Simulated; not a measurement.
# SbF6Na, PBE: a self-consistent calculation at fixed positions

Program: an electronic-structure code (development build), plane waves with its own PAW datasets. The cell matches entry 2310685 of the Crystallography Open Database, at 0.989 times its volume per atom.

## Input

Lengths are in Å, energies in eV and positions fractional. Keys for the starting density, mixing and convergence are left out.

```yaml
crystal:
  lattice:
    - [0.0, 4.077191, 4.077191]
    - [4.077191, 0.0, 4.077191]
    - [4.077191, 4.077191, 0.0]
  atoms:
    - { symbol: Sb, position: [0.0, 0.0, 0.0] }
    - { symbol: F, position: [0.783, 0.217, 0.217] }
    - { symbol: F, position: [0.217, 0.783, 0.217] }
    - { symbol: F, position: [0.217, 0.783, 0.783] }
    - { symbol: F, position: [0.783, 0.217, 0.783] }
    - { symbol: F, position: [0.217, 0.217, 0.783] }
    - { symbol: F, position: [0.783, 0.783, 0.217] }
    - { symbol: Na, position: [0.5, 0.5, 0.5] }
kpoints:
  mp_grid: { grid: [4, 4, 4], shift: [0.0, 0.0, 0.0] }
magnetization:
  spin_polarized: false
scf:
  occupations: { method: cold, width: 0.05 }
  lower_state_search: "off"
hamiltonian:
  pseudopotentials: { kind: paw }
  xc: pbe
basis:
  ecutwfc: 420
```

## Result

- Free energy: -12822.3381 eV per cell, -1602.7923 eV per atom (its zero depends on the PAW datasets)
- Energy extrapolated to zero smearing: -12822.3381 eV per cell
- Valence electrons: 66
- k-points at the start of the run: 8
- Spin: not polarised

Electrons near each atom are the smooth valence density's integral over a sphere (radii in Å: Sb 1.40, F 0.96, Na 1.40). The spheres may overlap, only waves up to 11 Å⁻¹ are summed, and the values aren't ionic charges.

| Atom | Electrons |
|---|---|
| Sb 1 | 16.20 |
| F 2 | 6.85 |
| F 3 | 6.85 |
| F 4 | 6.85 |
| F 5 | 6.85 |
| F 6 | 6.85 |
| F 7 | 6.85 |
| Na 8 | 8.32 |

Long-wave Fourier components of the smooth valence density, as its integral over the cell times exp(-iG·r), in electrons:

| h k l | d, Å | Re | Im |
|---|---|---|---|
| 0 0 1 | 4.708 | 11.6 | 0.00 |
| 0 1 0 | 4.708 | 11.6 | 0.00 |
| 1 0 0 | 4.708 | 11.6 | 0.00 |
| 1 1 1 | 4.708 | 11.6 | 0.00 |
| 0 1 1 | 4.077 | 31.3 | 0.00 |
| 1 0 1 | 4.077 | 31.3 | 0.00 |
| 1 1 0 | 4.077 | 31.3 | 0.00 |
| 1 2 1 | 2.883 | 6.03 | 0.00 |
| 2 1 1 | 2.883 | 6.03 | 0.00 |
| 0 1 -1 | 2.883 | 6.03 | 0.00 |
| 1 0 -1 | 2.883 | 6.03 | 0.00 |
| 1 1 2 | 2.883 | 6.03 | 0.00 |
| 1 -1 0 | 2.883 | 6.03 | 0.00 |
| 0 1 2 | 2.459 | -0.34 | 0.00 |

This state isn't known to be the ground state.
